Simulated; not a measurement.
# P2U2, PBE +U: a self-consistent calculation at fixed positions

Program: an electronic-structure code (development build), plane waves with its own PAW datasets. The cell matches entry 1539553 of the Crystallography Open Database, at 1.027 times its volume per atom.

## Input

Lengths are in Å, energies in eV and positions fractional. Keys for the starting density, mixing and convergence are left out.

```yaml
crystal:
  lattice:
    - [2.82473482, 2.82473482, 5.64946963]
    - [5.64946963, 2.82473482, 2.82473482]
    - [2.82473482, 5.64946963, 2.82473482]
  atoms:
    - { symbol: P, position: [0.0, 0.0, 0.0], spin: 0.0 }
    - { symbol: P, position: [0.5, 0.5, 0.5], spin: 0.0 }
    - { symbol: U, position: [0.25, 0.25, 0.25], spin: 2.0 }
    - { symbol: U, position: [0.75, 0.75, 0.75], spin: 2.0 }
kpoints:
  mp_grid: { grid: [5, 5, 5], shift: [0.5, 0.5, 0.5] }
magnetization:
  spin_polarized: true
scf:
  occupations: { method: gaussian, width: 0.1096 }
hamiltonian:
  pseudopotentials: { kind: paw }
  xc: pbe
  hubbard: { projectors: atomic, sites: [{ species: U, l: f, u_eff: 6.54 }] }
basis:
  ecutwfc: 420
```

## Result

- Free energy: -29691.5844 eV per cell, -7422.8961 eV per atom (its zero depends on the PAW datasets)
- Energy extrapolated to zero smearing: -29691.5830 eV per cell
- Valence electrons: 38
- k-points at the start of the run: 63 (the crystal's symmetry wasn't imposed)
- Spin: collinear
- Total spin moment of the cell: about 5.8 μB

Electrons near each atom are the smooth valence density's integral over a sphere (radii in Å: P 1.39, U 1.40). The spheres may overlap, only waves up to 11 Å⁻¹ are summed, and the values aren't ionic charges. The spin moments are the program's own, from other spheres that don't overlap.

| Atom | Electrons | Spin moment, μB |
|---|---|---|
| P 1 | 4.82 | -0.11 |
| P 2 | 4.82 | -0.11 |
| U 3 | 11.00 | 2.57 |
| U 4 | 11.00 | 2.57 |

Long-wave Fourier components of the smooth valence density, as the integral over the cell of the density times exp(-iG·r), in electrons:

| h k l | d, Å | Re | Im |
|---|---|---|---|
| 2 2 2 | 3.262 | -8.25 | 0.00 |
| 1 0 1 | 3.262 | -8.23 | 0.00 |
| 0 1 1 | 3.262 | -8.23 | 0.00 |
| 1 1 0 | 3.262 | -8.23 | 0.00 |
| 1 2 1 | 2.825 | 13.3 | 0.00 |
| 2 1 1 | 2.825 | 13.3 | 0.00 |
| 1 1 2 | 2.825 | 13.3 | 0.00 |
| 2 3 3 | 1.997 | 4.84 | 0.00 |
| 3 2 3 | 1.997 | 4.84 | 0.00 |
| 3 3 2 | 1.997 | 4.84 | 0.00 |
| 0 1 -1 | 1.997 | 4.83 | 0.00 |
| 1 0 -1 | 1.997 | 4.83 | 0.00 |
| 1 -1 0 | 1.997 | 4.83 | 0.00 |
| 4 3 3 | 1.703 | -2.31 | 0.00 |

This state isn't known to be the ground state. An open f shell has many self-consistent states, and a run often ends in a higher one.
